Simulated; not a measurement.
# Ru2F5, PBE: a self-consistent calculation at fixed positions

Program: an electronic-structure code (development build), plane waves with its own PAW datasets. The cell is a crystal's, with a point defect. It was generated, and needn't be a real material.

## Input

Lengths are in Å, energies in eV and positions fractional. Keys for the starting density, mixing and convergence are left out.

```yaml
crystal:
  lattice:
    - [2.584825, 4.469042, 0.069544]
    - [-2.467173, 4.401116, 0.040546]
    - [-0.014789, -2.903175, 4.177751]
  atoms:
    - { symbol: Ru, position: [0.004151, 0.993926, 0.997336] }
    - { symbol: F, position: [0.768186, 0.175635, 0.259635] }
    - { symbol: F, position: [0.345406, 0.746817, 0.248788] }
    - { symbol: F, position: [0.829328, 0.657915, 0.748295] }
    - { symbol: F, position: [0.250269, 0.832578, 0.749627] }
    - { symbol: F, position: [0.667397, 0.246878, 0.747269] }
    - { symbol: Ru, position: [0.501481, 0.479893, 0.490634] }
kpoints:
  mp_grid: { grid: [4, 5, 4], shift: [0.5, 0.5, 0.5] }
magnetization:
  spin_polarized: false
scf:
  occupations: { method: gaussian, width: 0.0469 }
  lower_state_search: "off"
hamiltonian:
  pseudopotentials: { kind: paw }
  xc: pbe
total_charge: 2
basis:
  ecutwfc: 420
```

## Result

- Free energy: -15806.3844 eV per cell, -2258.0549 eV per atom (its zero depends on the PAW datasets)
- Energy extrapolated to zero smearing: -15806.3799 eV per cell
- Valence electrons: 65
- k-points at the start of the run: 40
- Spin: not polarised

Electrons near each atom are the smooth valence density's integral over a sphere (radii in Å: Ru 1.40, F 0.96). The spheres may overlap, only waves up to 11 Å⁻¹ are summed, and the values aren't ionic charges.

| Atom | Electrons |
|---|---|
| Ru 1 | 15.91 |
| F 2 | 6.81 |
| F 3 | 6.76 |
| F 4 | 6.70 |
| F 5 | 6.76 |
| F 6 | 6.81 |
| Ru 7 | 15.93 |

Long-wave Fourier components of the smooth valence density, as its integral over the cell times exp(-iG·r), in electrons:

| h k l | d, Å | Re | Im |
|---|---|---|---|
| 1 0 0 | 4.218 | -2.87 | 5.45 |
| 0 0 1 | 4.213 | -0.48 | 5.71 |
| 1 1 -1 | 4.151 | 0.52 | 5.52 |
| 0 1 0 | 4.107 | 2.49 | 4.01 |
| 1 1 0 | 3.672 | 36.3 | -0.18 |
| 1 0 -1 | 3.595 | 24.6 | -4.23 |
| 0 1 -1 | 3.573 | 24.5 | 4.03 |
| 1 0 1 | 2.602 | 13.5 | 2.04 |
| 2 1 -1 | 2.581 | 7.25 | 2.90 |
| 0 1 1 | 2.558 | 13.0 | 0.01 |
| 1 1 -2 | 2.543 | 4.03 | 0.71 |
| 1 -1 0 | 2.525 | 1.64 | -5.11 |
| 1 2 -1 | 2.522 | 9.25 | -1.54 |
| 2 1 0 | 2.228 | -12.7 | -3.93 |

This state isn't known to be the ground state.
